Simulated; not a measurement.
# Na2Se4As2, r2SCAN: a self-consistent calculation at fixed positions

Program: an electronic-structure code (development build), plane waves with its own PAW datasets. The cell is disordered. It was generated, and needn't be a real material.

## Input

Lengths are in Å, energies in eV and positions fractional. Keys for the starting density, mixing and convergence are left out.

```yaml
crystal:
  lattice:
    - [5.319644, -0.313833, 0.648327]
    - [0.385419, 5.690206, 1.204016]
    - [-0.987269, -0.133428, 6.187018]
  atoms:
    - { symbol: Na, position: [0.791987, 0.563624, 0.231127] }
    - { symbol: Na, position: [0.010024, 0.144416, 0.827502] }
    - { symbol: Se, position: [0.561032, 0.068188, 0.111363] }
    - { symbol: Se, position: [0.495197, 0.387828, 0.735923] }
    - { symbol: Se, position: [0.29928, 0.686681, 0.985485] }
    - { symbol: Se, position: [0.979859, 0.995317, 0.38215] }
    - { symbol: As, position: [0.302588, 0.342731, 0.342812] }
    - { symbol: As, position: [0.886384, 0.666218, 0.729445] }
kpoints:
  mp_grid: { grid: [4, 3, 3], shift: [0.5, 0.5, 0.0] }
magnetization:
  spin_polarized: false
scf:
  occupations: { method: fermi_dirac }
  lower_state_search: "off"
hamiltonian:
  pseudopotentials: { kind: paw }
  xc: r2scan
basis:
  ecutwfc: 500
```

## Result

- Free energy: -34618.9380 eV per cell, -4327.3672 eV per atom (its zero depends on the PAW datasets)
- Energy extrapolated to zero smearing: -34618.8687 eV per cell
- Valence electrons: 112
- k-points at the start of the run: 18
- Spin: not polarised

Electrons near each atom are the smooth valence density's integral over a sphere (radii in Å: Na 1.40, Se 1.40, As 1.40). The spheres may overlap, only waves up to 11 Å⁻¹ are summed, and the values aren't ionic charges.

| Atom | Electrons |
|---|---|
| Na 1 | 8.26 |
| Na 2 | 8.26 |
| Se 3 | 14.85 |
| Se 4 | 14.89 |
| Se 5 | 14.90 |
| Se 6 | 14.89 |
| As 7 | 13.77 |
| As 8 | 13.80 |

Long-wave Fourier components of the smooth valence density, as the integral over the cell of the density times exp(-iG·r), in electrons:

| h k l | d, Å | Re | Im |
|---|---|---|---|
| 0 0 1 | 6.167 | 9.04 | -2.05 |
| 0 1 0 | 5.737 | -5.45 | -4.29 |
| 1 0 0 | 5.360 | -1.71 | -3.32 |
| 0 1 1 | 4.621 | -5.67 | -6.42 |
| 1 0 -1 | 4.133 | -12.7 | -6.47 |
| 1 1 0 | 3.998 | 7.24 | 22.0 |
| 1 0 1 | 3.964 | -20.1 | -1.16 |
| 0 1 -1 | 3.877 | 7.15 | 25.2 |
| 1 -1 0 | 3.840 | 19.1 | -9.14 |
| 1 1 1 | 3.501 | 4.51 | 7.19 |
| 1 -1 -1 | 3.498 | -39.6 | 4.10 |
| 1 1 -1 | 3.225 | 0.32 | -12.7 |
| 0 0 2 | 3.083 | -21.3 | 10.9 |
| 1 -1 1 | 3.064 | -21.4 | 12.2 |

This state isn't known to be the ground state.
